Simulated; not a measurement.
# SmBa2SbO6, a composed functional: a self-consistent calculation at fixed positions

Program: an electronic-structure code (development build), plane waves with its own PAW datasets. The cell matches entry 1535910 of the Crystallography Open Database, at 0.961 times its volume per atom.

## Input

Lengths are in Å, energies in eV and positions fractional. Keys for the starting density, mixing and convergence are left out.

```yaml
crystal:
  lattice:
    - [0.0, 4.19486952, 4.19486952]
    - [4.19486952, 0.0, 4.19486952]
    - [4.19486952, 4.19486952, 0.0]
  atoms:
    - { symbol: Sm, position: [0.5, 0.5, 0.5] }
    - { symbol: Ba, position: [0.25, 0.25, 0.25] }
    - { symbol: Ba, position: [0.75, 0.75, 0.75] }
    - { symbol: Sb, position: [0.0, 0.0, 0.0] }
    - { symbol: O, position: [0.765, 0.235, 0.235] }
    - { symbol: O, position: [0.235, 0.765, 0.235] }
    - { symbol: O, position: [0.235, 0.765, 0.765] }
    - { symbol: O, position: [0.765, 0.235, 0.765] }
    - { symbol: O, position: [0.235, 0.235, 0.765] }
    - { symbol: O, position: [0.765, 0.765, 0.235] }
kpoints:
  mp_grid: { grid: [4, 4, 4], shift: [0.0, 0.0, 0.0] }
magnetization:
  spin_polarized: false
scf:
  occupations: { method: fermi_dirac }
hamiltonian:
  pseudopotentials: { kind: paw }
  xc: { exchange: r2scan, correlation: pbe }
basis:
  ecutwfc: 500
```

## Result

- Free energy: -30103.6811 eV per cell, -3010.3681 eV per atom (its zero depends on the PAW datasets)
- Energy extrapolated to zero smearing: -30103.5464 eV per cell
- Valence electrons: 87
- k-points at the start of the run: 36 (the crystal's symmetry wasn't imposed)
- Spin: not polarised

Electrons near each atom are the smooth valence density's integral over a sphere (radii in Å: Sm 1.40, Ba 1.40, Sb 1.40, O 0.95). The spheres may overlap, only waves up to 11 Å⁻¹ are summed, and the values aren't ionic charges.

| Atom | Electrons |
|---|---|
| Sm 1 | 14.00 |
| Ba 2 | 7.35 |
| Ba 3 | 7.35 |
| Sb 4 | 14.06 |
| O 5 | 5.80 |
| O 6 | 5.80 |
| O 7 | 5.80 |
| O 8 | 5.80 |
| O 9 | 5.80 |
| O 10 | 5.80 |

Long-wave Fourier components of the smooth valence density, as its integral over the cell times exp(-iG·r), in electrons:

| h k l | d, Å | Re | Im |
|---|---|---|---|
| 0 0 1 | 4.844 | 2.57 | 0.00 |
| 0 1 0 | 4.844 | 2.57 | 0.00 |
| 1 0 0 | 4.844 | 2.57 | 0.00 |
| 1 1 1 | 4.844 | 2.57 | 0.00 |
| 0 1 1 | 4.195 | 21.9 | 0.00 |
| 1 0 1 | 4.195 | 21.9 | 0.00 |
| 1 1 0 | 4.195 | 21.9 | 0.00 |
| 0 1 -1 | 2.966 | 15.1 | 0.00 |
| 1 0 -1 | 2.966 | 15.1 | 0.00 |
| 1 1 2 | 2.966 | 15.1 | 0.00 |
| 1 2 1 | 2.966 | 15.1 | 0.00 |
| 1 -1 0 | 2.966 | 15.1 | 0.00 |
| 2 1 1 | 2.966 | 15.1 | 0.00 |
| 0 1 2 | 2.530 | -0.39 | 0.00 |

This state isn't known to be the ground state.
